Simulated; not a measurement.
# AlNd, r2SCAN: a self-consistent calculation at fixed positions

Program: an electronic-structure code (development build), plane waves with its own PAW datasets. The cell is a known structure type with other elements put in, at an estimated volume. It was generated, and needn't be a real material.

## Input

Lengths are in Å, energies in eV and positions fractional. Keys for the starting density, mixing and convergence are left out.

```yaml
crystal:
  lattice:
    - [0.0, 3.043891, 3.043891]
    - [3.043891, 0.0, 3.043891]
    - [3.043891, 3.043891, 0.0]
  atoms:
    - { symbol: Al, position: [0.0, 0.0, 0.0] }
    - { symbol: Nd, position: [0.25, 0.25, 0.25] }
kpoints:
  mp_grid: { grid: [5, 5, 5], shift: [0.0, 0.0, 0.0] }
magnetization:
  spin_polarized: false
scf:
  occupations: { method: fermi_dirac }
  lower_state_search: standard
hamiltonian:
  pseudopotentials: { kind: paw }
  xc: r2scan
basis:
  ecutwfc: 500
```

## Result

- Free energy: -7880.2216 eV per cell, -3940.1108 eV per atom (its zero depends on the PAW datasets)
- Energy extrapolated to zero smearing: -7880.0683 eV per cell
- Valence electrons: 17
- k-points at the start of the run: 10
- Spin: not polarised

Electrons near each atom are the smooth valence density's integral over a sphere (radii in Å: Al 1.40, Nd 1.40). The spheres may overlap, only waves up to 11 Å⁻¹ are summed, and the values aren't ionic charges.

| Atom | Electrons |
|---|---|
| Al 1 | 2.42 |
| Nd 2 | 11.77 |

Long-wave Fourier components of the smooth valence density, as its integral over the cell times exp(-iG·r), in electrons:

| h k l | d, Å | Re | Im |
|---|---|---|---|
| 0 0 1 | 3.515 | 0.98 | -7.72 |
| 0 1 0 | 3.515 | 0.98 | -7.72 |
| 1 0 0 | 3.515 | 0.98 | -7.72 |
| 1 1 1 | 3.515 | 0.98 | 7.72 |
| 0 1 1 | 3.044 | -6.13 | 0.00 |
| 1 0 1 | 3.044 | -6.13 | 0.00 |
| 1 1 0 | 3.044 | -6.13 | 0.00 |
| 0 1 -1 | 2.152 | 3.70 | 0.00 |
| 1 0 -1 | 2.152 | 3.70 | 0.00 |
| 1 1 2 | 2.152 | 3.70 | 0.00 |
| 1 2 1 | 2.152 | 3.70 | 0.00 |
| 1 -1 0 | 2.152 | 3.70 | 0.00 |
| 2 1 1 | 2.152 | 3.70 | 0.00 |
| 0 1 2 | 1.835 | -0.21 | 2.42 |

This state isn't known to be the ground state.
